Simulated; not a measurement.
# Cu2Si2Ce2, r2SCAN: a self-consistent calculation at fixed positions

Program: an electronic-structure code (development build), plane waves with its own PAW datasets. The cell is strained, with displaced atoms. It was generated, and needn't be a real material.

## Input

Lengths are in Å, energies in eV and positions fractional. Keys for the starting density, mixing and convergence are left out.

```yaml
crystal:
  lattice:
    - [4.316388, -0.001399, 0.000513]
    - [-2.159405, 3.742385, -0.002759]
    - [0.000968, -0.005447, 8.145941]
  atoms:
    - { symbol: Cu, position: [0.336344, 0.671458, 0.754941] }
    - { symbol: Cu, position: [0.681619, 0.336323, 0.252997] }
    - { symbol: Si, position: [0.345042, 0.665809, 0.242676] }
    - { symbol: Si, position: [0.676556, 0.355867, 0.750142] }
    - { symbol: Ce, position: [0.991699, 0.99987, 0.007957] }
    - { symbol: Ce, position: [0.005744, 0.007758, 0.499585] }
kpoints:
  mp_grid: { grid: [5, 5, 3], shift: [0.0, 0.0, 0.0] }
magnetization:
  spin_polarized: true
scf:
  occupations: { method: methfessel_paxton, width: 0.0328 }
hamiltonian:
  pseudopotentials: { kind: paw }
  xc: r2scan
basis:
  ecutwfc: 500
```

## Result

- Free energy: -27723.5962 eV per cell, -4620.5994 eV per atom (its zero depends on the PAW datasets)
- Energy extrapolated to zero smearing: -27723.5961 eV per cell
- Valence electrons: 70
- k-points at the start of the run: 38
- Spin: collinear
- Total spin moment of the cell: about 2.2 μB

Electrons near each atom are the smooth valence density's integral over a sphere (radii in Å: Cu 1.40, Si 1.40, Ce 1.40). The spheres may overlap, only waves up to 11 Å⁻¹ are summed, and the values aren't ionic charges. The spin moments are the program's own, from other spheres that don't overlap.

| Atom | Electrons | Spin moment, μB |
|---|---|---|
| Cu 1 | 18.63 | 0.00 |
| Cu 2 | 18.66 | 0.00 |
| Si 3 | 3.40 | -0.02 |
| Si 4 | 3.35 | -0.01 |
| Ce 5 | 9.30 | 0.98 |
| Ce 6 | 9.28 | 1.00 |

Long-wave Fourier components of the smooth valence density, as its integral over the cell times exp(-iG·r), in electrons:

| h k l | d, Å | Re | Im |
|---|---|---|---|
| 0 0 1 | 8.146 | 0.38 | -0.54 |
| 0 0 2 | 4.073 | -23.1 | 0.76 |
| 0 1 0 | 3.742 | -5.39 | 0.24 |
| 1 -1 0 | 3.740 | -6.22 | 0.96 |
| 1 0 0 | 3.738 | -4.28 | 1.08 |
| 0 1 -1 | 3.402 | 24.1 | 0.84 |
| 1 -1 1 | 3.400 | -23.2 | 1.49 |
| 0 1 1 | 3.398 | -24.3 | 1.21 |
| 1 0 -1 | 3.398 | -24.7 | 1.38 |
| 1 -1 -1 | 3.398 | 23.0 | 0.40 |
| 1 0 1 | 3.397 | 24.3 | -1.90 |
| 0 1 -2 | 2.757 | 22.8 | 0.43 |
| 1 -1 2 | 2.756 | 23.3 | -1.30 |
| 1 0 -2 | 2.755 | 21.4 | 0.23 |

This state isn't known to be the ground state. An open f shell has many self-consistent states, and a run often ends in a higher one.
